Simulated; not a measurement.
# O14Zn4V4, PBE: a self-consistent calculation at fixed positions

Program: an electronic-structure code (development build), plane waves with its own PAW datasets. The cell is disordered. It was generated, and needn't be a real material.

## Input

Lengths are in Å, energies in eV and positions fractional. Keys for the starting density, mixing and convergence are left out.

```yaml
crystal:
  lattice:
    - [7.547628, 0.452689, -0.602512]
    - [0.330287, 5.412558, 0.58334]
    - [0.260112, 0.150532, 7.161847]
  atoms:
    - { symbol: O, position: [0.022215, 0.276513, 0.516893] }
    - { symbol: O, position: [0.821451, 0.677777, 0.747008] }
    - { symbol: O, position: [0.342804, 0.697134, 0.919416] }
    - { symbol: O, position: [0.793441, 0.324938, 0.854519] }
    - { symbol: O, position: [0.7958, 0.418218, 0.586395] }
    - { symbol: O, position: [0.588293, 0.605589, 0.663003] }
    - { symbol: O, position: [0.217193, 0.380027, 0.373941] }
    - { symbol: O, position: [0.733073, 0.846426, 0.136623] }
    - { symbol: O, position: [0.557276, 0.832239, 0.846566] }
    - { symbol: O, position: [0.791689, 0.762003, 0.477659] }
    - { symbol: O, position: [0.776908, 0.973497, 0.870486] }
    - { symbol: O, position: [0.001019, 0.603805, 0.381651] }
    - { symbol: Zn, position: [0.492268, 0.311091, 0.88655] }
    - { symbol: Zn, position: [0.42454, 0.66105, 0.322822] }
    - { symbol: Zn, position: [0.081361, 0.055125, 0.270708] }
    - { symbol: Zn, position: [0.095137, 0.785917, 0.632629] }
    - { symbol: V, position: [0.129729, 0.186815, 0.857779] }
    - { symbol: V, position: [0.504323, 0.13036, 0.518717] }
    - { symbol: V, position: [0.735676, 0.363255, 0.202636] }
    - { symbol: V, position: [0.031713, 0.670465, 0.033038] }
    - { symbol: O, position: [0.399832, 0.960403, 0.058302] }
    - { symbol: O, position: [0.300686, 0.319826, 0.132232] }
kpoints:
  mp_grid: { grid: [3, 4, 3], shift: [0.0, 0.5, 0.5] }
magnetization:
  spin_polarized: false
scf:
  occupations: { method: fermi_dirac, width: 0.0743 }
  lower_state_search: "off"
hamiltonian:
  pseudopotentials: { kind: paw }
  xc: pbe
basis:
  ecutwfc: 420
```

## Result

- Free energy: -32812.8750 eV per cell, -1491.4943 eV per atom (its zero depends on the PAW datasets)
- Energy extrapolated to zero smearing: -32812.6193 eV per cell
- Valence electrons: 184
- k-points at the start of the run: 18
- Spin: not polarised

Electrons near each atom are the smooth valence density's integral over a sphere (radii in Å: O 0.95, Zn 1.40, V 1.40). The spheres may overlap, only waves up to 11 Å⁻¹ are summed, and the values aren't ionic charges.

| Atom | Electrons |
|---|---|
| O 1 | 5.34 |
| O 2 | 5.30 |
| O 3 | 5.32 |
| O 4 | 5.34 |
| O 5 | 5.27 |
| O 6 | 5.31 |
| O 7 | 5.36 |
| O 8 | 5.27 |
| O 9 | 5.25 |
| O 10 | 5.27 |
| O 11 | 5.27 |
| O 12 | 5.34 |
| Zn 13 | 10.98 |
| Zn 14 | 10.86 |
| Zn 15 | 10.96 |
| Zn 16 | 10.88 |
| V 17 | 11.46 |
| V 18 | 11.38 |
| V 19 | 11.42 |
| V 20 | 11.49 |
| O 21 | 5.31 |
| O 22 | 5.35 |

Long-wave Fourier components of the smooth valence density, as the integral over the cell of the density times exp(-iG·r), in electrons:

| h k l | d, Å | Re | Im |
|---|---|---|---|
| 1 0 0 | 7.526 | 4.95 | 1.73 |
| 0 0 1 | 7.096 | 6.39 | 2.22 |
| 0 1 0 | 5.370 | -8.19 | 1.11 |
| 1 0 -1 | 5.317 | 4.58 | -0.34 |
| 1 0 1 | 5.021 | -14.8 | -6.70 |
| 1 1 0 | 4.637 | -3.77 | -2.20 |
| 0 1 1 | 4.592 | 2.77 | 1.25 |
| 1 -1 0 | 4.147 | 5.20 | -14.6 |
| 1 1 1 | 4.035 | -0.32 | -0.24 |
| 0 1 -1 | 4.027 | 7.15 | -6.24 |
| 1 -1 -1 | 3.814 | -6.96 | 2.91 |
| 2 0 0 | 3.763 | 13.1 | -10.3 |
| 1 1 -1 | 3.744 | 5.57 | 8.47 |
| 0 0 2 | 3.548 | 0.48 | 13.8 |

This state isn't known to be the ground state.
